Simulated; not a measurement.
# LaGaS2Ru2, r2SCAN: a self-consistent calculation at fixed positions

Program: an electronic-structure code (development build), plane waves with its own PAW datasets. The cell is a known structure type with other elements put in, at an estimated volume. It was generated, and needn't be a real material.

## Input

Lengths are in Å, energies in eV and positions fractional. Keys for the starting density, mixing and convergence are left out.

```yaml
crystal:
  lattice:
    - [4.56561275, 0.0, 0.0]
    - [0.0, 4.56561275, 0.0]
    - [0.0, 0.0, 6.13877347]
  atoms:
    - { symbol: La, position: [0.0, 0.0, 0.5] }
    - { symbol: Ga, position: [0.0, 0.0, 0.0] }
    - { symbol: S, position: [0.5, 0.5, 0.2537] }
    - { symbol: S, position: [0.5, 0.5, 0.7463] }
    - { symbol: Ru, position: [0.0, 0.5, 0.0] }
    - { symbol: Ru, position: [0.5, 0.0, 0.0] }
kpoints:
  mp_grid: { grid: [4, 4, 3], shift: [0.0, 0.0, 0.0] }
magnetization:
  spin_polarized: false
scf:
  occupations: { method: gaussian, width: 0.126 }
  lower_state_search: "off"
hamiltonian:
  pseudopotentials: { kind: paw }
  xc: r2scan
basis:
  ecutwfc: 500
```

## Result

- Free energy: -23648.1305 eV per cell, -3941.3551 eV per atom (its zero depends on the PAW datasets)
- Energy extrapolated to zero smearing: -23648.1036 eV per cell
- Valence electrons: 68
- k-points at the start of the run: 12
- Spin: not polarised

Electrons near each atom are the smooth valence density's integral over a sphere (radii in Å: La 1.40, Ga 1.40, S 1.32, Ru 1.40). The spheres may overlap, only waves up to 11 Å⁻¹ are summed, and the values aren't ionic charges.

| Atom | Electrons |
|---|---|
| La 1 | 8.03 |
| Ga 2 | 13.06 |
| S 3 | 5.16 |
| S 4 | 5.16 |
| Ru 5 | 15.09 |
| Ru 6 | 15.09 |

Long-wave Fourier components of the smooth valence density, as its integral over the cell times exp(-iG·r), in electrons:

| h k l | d, Å | Re | Im |
|---|---|---|---|
| 0 0 1 | 6.139 | 31.5 | 0.00 |
| 0 1 0 | 4.566 | 9.11 | 0.00 |
| 1 0 0 | 4.566 | 9.11 | 0.00 |
| 0 1 1 | 3.663 | 5.14 | 0.00 |
| 0 1 -1 | 3.663 | 5.14 | 0.00 |
| 1 0 1 | 3.663 | 5.14 | 0.00 |
| 1 0 -1 | 3.663 | 5.14 | 0.00 |
| 1 1 0 | 3.228 | -0.89 | 0.00 |
| 1 -1 0 | 3.228 | -0.89 | 0.00 |
| 0 0 2 | 3.069 | 27.4 | 0.00 |
| 1 1 1 | 2.857 | -13.4 | 0.00 |
| 1 1 -1 | 2.857 | -13.4 | 0.00 |
| 1 -1 1 | 2.857 | -13.4 | 0.00 |
| 1 -1 -1 | 2.857 | -13.4 | 0.00 |

This state isn't known to be the ground state.
